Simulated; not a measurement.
# Cu4Mg8, a composed functional: a self-consistent calculation at fixed positions

Program: an electronic-structure code (development build), plane waves with its own PAW datasets. The cell matches entry 1525235 of the Crystallography Open Database, at 1.025 times its volume per atom.

## Input

Lengths are in Å, energies in eV and positions fractional. Keys for the starting density, mixing and convergence are left out.

```yaml
crystal:
  lattice:
    - [0.0, 2.66352876, 9.19935651]
    - [4.57195417, 0.0, 9.19935651]
    - [4.57195417, 2.66352876, 0.0]
  atoms:
    - { symbol: Cu, position: [0.128, 0.128, 0.872] }
    - { symbol: Cu, position: [0.872, 0.872, 0.128] }
    - { symbol: Cu, position: [0.122, 0.122, 0.378] }
    - { symbol: Cu, position: [0.378, 0.378, 0.122] }
    - { symbol: Mg, position: [0.411, 0.411, 0.589] }
    - { symbol: Mg, position: [0.589, 0.589, 0.411] }
    - { symbol: Mg, position: [0.839, 0.839, 0.661] }
    - { symbol: Mg, position: [0.661, 0.661, 0.839] }
    - { symbol: Mg, position: [0.839, 0.161, 0.161] }
    - { symbol: Mg, position: [0.161, 0.839, 0.839] }
    - { symbol: Mg, position: [0.411, 0.089, 0.089] }
    - { symbol: Mg, position: [0.089, 0.411, 0.411] }
kpoints:
  mp_grid: { grid: [4, 4, 4], shift: [0.0, 0.5, 0.5] }
magnetization:
  spin_polarized: false
scf:
  occupations: { method: fermi_dirac, width: 0.0109 }
  lower_state_search: "off"
hamiltonian:
  pseudopotentials: { kind: paw }
  xc: { exchange: slater, correlation: lda }
basis:
  ecutwfc: 420
```

## Result

- Free energy: -41436.5057 eV per cell, -3453.0421 eV per atom (its zero depends on the PAW datasets)
- Energy extrapolated to zero smearing: -41436.5041 eV per cell
- Valence electrons: 156
- k-points at the start of the run: 15
- Spin: not polarised

Electrons near each atom are the smooth valence density's integral over a sphere (radii in Å: Cu 1.40, Mg 1.40). The spheres may overlap, only waves up to 11 Å⁻¹ are summed, and the values aren't ionic charges.

| Atom | Electrons |
|---|---|
| Cu 1 | 18.57 |
| Cu 2 | 18.57 |
| Cu 3 | 18.57 |
| Cu 4 | 18.57 |
| Mg 5 | 8.95 |
| Mg 6 | 8.95 |
| Mg 7 | 8.95 |
| Mg 8 | 8.95 |
| Mg 9 | 8.93 |
| Mg 10 | 8.93 |
| Mg 11 | 8.93 |
| Mg 12 | 8.93 |

Long-wave Fourier components of the smooth valence density, as its integral over the cell times exp(-iG·r), in electrons:

| h k l | d, Å | Re | Im |
|---|---|---|---|
| 2 2 0 | 4.600 | -54.5 | 0.00 |
| 0 0 1 | 4.465 | 18.0 | -18.0 |
| 0 1 0 | 4.465 | 18.0 | -18.0 |
| 1 0 0 | 4.465 | 18.0 | -18.0 |
| 1 1 1 | 4.465 | 18.0 | 18.0 |
| 1 0 -1 | 4.094 | -2.50 | 0.00 |
| 1 2 1 | 4.094 | -2.50 | 0.00 |
| 1 1 -1 | 3.681 | -13.7 | 13.7 |
| 1 2 0 | 3.681 | -13.7 | -13.7 |
| 2 1 0 | 3.681 | -13.7 | -13.7 |
| 2 2 1 | 3.681 | -13.7 | 13.7 |
| 2 2 -1 | 2.874 | 2.34 | 2.34 |
| 2 3 0 | 2.874 | 2.34 | -2.34 |
| 3 2 0 | 2.874 | 2.34 | -2.34 |

This state isn't known to be the ground state.
